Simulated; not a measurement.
# In4Si4Ca2Ni, PBE: a self-consistent calculation at fixed positions

Program: an electronic-structure code (development build), plane waves with its own PAW datasets. The cell is a crystal's, with a point defect. It was generated, and needn't be a real material.

## Input

Lengths are in Å, energies in eV and positions fractional. Keys for the starting density, mixing and convergence are left out.

```yaml
crystal:
  lattice:
    - [4.072739, 0.000197, -0.000132]
    - [-2.036199, 3.526627, -2.0e-05]
    - [-0.000562, -0.000421, 17.402177]
  atoms:
    - { symbol: In, position: [0.402327, 0.651293, 0.162917] }
    - { symbol: In, position: [0.675957, 0.346708, 0.683654] }
    - { symbol: In, position: [0.379659, 0.78294, 0.32323] }
    - { symbol: In, position: [0.665396, 0.375252, 0.823569] }
    - { symbol: Si, position: [0.305931, 0.685339, 0.610227] }
    - { symbol: Si, position: [0.638505, 0.29765, 0.109741] }
    - { symbol: Si, position: [0.255844, 0.594406, 0.865605] }
    - { symbol: Si, position: [0.676303, 0.359349, 0.392979] }
    - { symbol: Ca, position: [0.129604, 0.107508, 0.016976] }
    - { symbol: Ca, position: [0.017576, 0.98778, 0.4915] }
    - { symbol: Ni, position: [0.997864, 0.853823, 0.253419] }
kpoints:
  mp_grid: { grid: [5, 5, 1], shift: [0.0, 0.0, 0.5] }
magnetization:
  spin_polarized: false
scf:
  occupations: { method: cold, width: 0.0102 }
  lower_state_search: "off"
hamiltonian:
  pseudopotentials: { kind: paw }
  xc: pbe
basis:
  ecutwfc: 420
```

## Result

- Free energy: -34401.8693 eV per cell, -3127.4427 eV per atom (its zero depends on the PAW datasets)
- Energy extrapolated to zero smearing: -34401.8690 eV per cell
- Valence electrons: 106
- k-points at the start of the run: 13
- Spin: not polarised

Electrons near each atom are the smooth valence density's integral over a sphere (radii in Å: In 1.40, Si 1.40, Ca 1.40, Ni 1.38). The spheres may overlap, only waves up to 11 Å⁻¹ are summed, and the values aren't ionic charges.

| Atom | Electrons |
|---|---|
| In 1 | 11.84 |
| In 2 | 11.64 |
| In 3 | 11.98 |
| In 4 | 11.97 |
| Si 5 | 3.18 |
| Si 6 | 3.62 |
| Si 7 | 3.50 |
| Si 8 | 3.34 |
| Ca 9 | 8.57 |
| Ca 10 | 8.48 |
| Ni 11 | 17.75 |

Long-wave Fourier components of the smooth valence density, as its integral over the cell times exp(-iG·r), in electrons:

| h k l | d, Å | Re | Im |
|---|---|---|---|
| 0 0 1 | 17.402 | 0.61 | -18.1 |
| 0 0 2 | 8.701 | -25.8 | -0.63 |
| 0 0 3 | 5.801 | -0.91 | 7.52 |
| 0 0 4 | 4.351 | 8.97 | -5.19 |
| 1 0 0 | 3.527 | 1.37 | -1.35 |
| 1 -1 0 | 3.527 | 4.62 | -16.4 |
| 0 1 0 | 3.527 | 2.31 | 9.97 |
| 0 0 5 | 3.480 | -5.66 | -16.9 |
| 1 0 -1 | 3.457 | 16.0 | 6.79 |
| 1 0 1 | 3.457 | -22.8 | -14.1 |
| 1 -1 -1 | 3.457 | -6.87 | 12.0 |
| 1 -1 1 | 3.457 | 14.5 | -7.38 |
| 0 1 -1 | 3.457 | -38.5 | 11.9 |
| 0 1 1 | 3.456 | 27.3 | -22.7 |

This state isn't known to be the ground state.
